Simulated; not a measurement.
# F6AsK, PBE: a self-consistent calculation at fixed positions

Program: an electronic-structure code (development build), plane waves with its own PAW datasets. The cell matches entry 2310854 of the Crystallography Open Database, at 0.993 times its volume per atom.

## Input

Lengths are in Å, energies in eV and positions fractional. Keys for the starting density, mixing and convergence are left out.

```yaml
crystal:
  lattice:
    - [3.667547, 2.11746, 2.406124]
    - [-3.667547, 2.11746, 2.406124]
    - [0.0, -4.234919, 2.406124]
  atoms:
    - { symbol: F, position: [0.269, 0.269, 0.918] }
    - { symbol: F, position: [0.918, 0.269, 0.269] }
    - { symbol: F, position: [0.269, 0.918, 0.269] }
    - { symbol: F, position: [0.731, 0.731, 0.082] }
    - { symbol: F, position: [0.082, 0.731, 0.731] }
    - { symbol: F, position: [0.731, 0.082, 0.731] }
    - { symbol: As, position: [0.0, 0.0, 0.0] }
    - { symbol: K, position: [0.5, 0.5, 0.5] }
kpoints:
  mp_grid: { grid: [4, 4, 4], shift: [0.0, 0.0, 0.0] }
magnetization:
  spin_polarized: false
scf:
  occupations: { method: fermi_dirac }
  lower_state_search: "off"
hamiltonian:
  pseudopotentials: { kind: paw }
  xc: pbe
basis:
  ecutwfc: 420
```

## Result

- Free energy: -11246.2199 eV per cell, -1405.7775 eV per atom (its zero depends on the PAW datasets)
- Energy extrapolated to zero smearing: -11246.2199 eV per cell
- Valence electrons: 66
- k-points at the start of the run: 13
- Spin: not polarised

Electrons near each atom are the smooth valence density's integral over a sphere (radii in Å: F 0.96, As 1.40, K 1.40). The spheres may overlap, only waves up to 11 Å⁻¹ are summed, and the values aren't ionic charges.

| Atom | Electrons |
|---|---|
| F 1 | 6.68 |
| F 2 | 6.68 |
| F 3 | 6.68 |
| F 4 | 6.68 |
| F 5 | 6.68 |
| F 6 | 6.68 |
| As 7 | 15.56 |
| K 8 | 7.83 |

Long-wave Fourier components of the smooth valence density, as its integral over the cell times exp(-iG·r), in electrons:

| h k l | d, Å | Re | Im |
|---|---|---|---|
| 0 0 1 | 4.769 | 13.3 | 0.00 |
| 0 1 0 | 4.769 | 13.3 | 0.00 |
| 1 0 0 | 4.769 | 13.3 | 0.00 |
| 0 1 -1 | 3.667 | 14.5 | 0.00 |
| 1 0 -1 | 3.667 | 14.5 | 0.00 |
| 1 -1 0 | 3.667 | 14.5 | 0.00 |
| 0 1 1 | 3.138 | 12.9 | 0.00 |
| 1 0 1 | 3.138 | 12.9 | 0.00 |
| 1 1 0 | 3.138 | 12.9 | 0.00 |
| 1 1 -1 | 2.907 | 15.3 | 0.00 |
| 1 -1 1 | 2.907 | 15.3 | 0.00 |
| 1 -1 -1 | 2.907 | 15.3 | 0.00 |
| 1 1 1 | 2.406 | -22.8 | 0.00 |
| 0 0 2 | 2.384 | -1.20 | 0.00 |

This state isn't known to be the ground state.
